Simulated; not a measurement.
# NpN2, a composed functional: a self-consistent calculation at fixed positions

Program: an electronic-structure code (development build), plane waves with its own PAW datasets. The cell matches entry 4117452 of the Crystallography Open Database, at 1.044 times its volume per atom.

## Input

Lengths are in Å, energies in eV and positions fractional. Keys for the starting density, mixing and convergence are left out.

```yaml
crystal:
  lattice:
    - [0.0, 2.700682, 2.700682]
    - [2.700682, 0.0, 2.700682]
    - [2.700682, 2.700682, 0.0]
  atoms:
    - { symbol: Np, position: [0.0, 0.0, 0.0], spin: 3.0 }
    - { symbol: "N", position: [0.25, 0.25, 0.25] }
    - { symbol: "N", position: [0.75, 0.75, 0.75] }
kpoints:
  mp_grid: { grid: [6, 6, 6], shift: [0, 0, 0] }
magnetization:
  spin_polarized: true
scf:
  occupations: { method: fermi_dirac }
hamiltonian:
  pseudopotentials: { kind: paw }
  xc: { exchange: pbesol, correlation: pbesol, exx: { coeff: 0.318 } }
basis:
  ecutwfc: 420
```

## Result

- Free energy: -15198.6518 eV per cell, -5066.2173 eV per atom (its zero depends on the PAW datasets)
- Energy extrapolated to zero smearing: -15198.6490 eV per cell
- Valence electrons: 25
- k-points at the start of the run: 16
- Spin: collinear
- Total spin moment of the cell: about 1.0 μB

Electrons near each atom are the smooth valence density's integral over a sphere (radii in Å: Np 1.40, N 1.02). The spheres may overlap, only waves up to 11 Å⁻¹ are summed, and the values aren't ionic charges. The spin moments are the program's own, from other spheres that don't overlap.

| Atom | Electrons | Spin moment, μB |
|---|---|---|
| Np 1 | 12.13 | 2.01 |
| N 2 | 4.84 | -0.64 |
| N 3 | 4.84 | -0.64 |

Long-wave Fourier components of the smooth valence density, as the integral over the cell of the density times exp(-iG·r), in electrons:

| h k l | d, Å | Re | Im |
|---|---|---|---|
| 0 0 1 | 3.119 | 6.72 | 0.00 |
| 0 1 0 | 3.119 | 6.72 | 0.00 |
| 1 0 0 | 3.119 | 6.72 | 0.00 |
| 1 1 1 | 3.119 | 6.72 | 0.00 |
| 0 1 1 | 2.701 | -0.90 | 0.00 |
| 1 0 1 | 2.701 | -0.86 | 0.00 |
| 1 1 0 | 2.701 | -0.90 | 0.00 |
| 0 1 -1 | 1.910 | 6.07 | 0.00 |
| 1 0 -1 | 1.910 | 6.09 | 0.00 |
| 1 1 2 | 1.910 | 6.07 | 0.00 |
| 1 2 1 | 1.910 | 6.09 | 0.00 |
| 1 -1 0 | 1.910 | 6.07 | 0.00 |
| 2 1 1 | 1.910 | 6.07 | 0.00 |
| 0 1 2 | 1.629 | 1.22 | 0.00 |

This state isn't known to be the ground state. An open f shell has many self-consistent states, and a run often ends in a higher one.
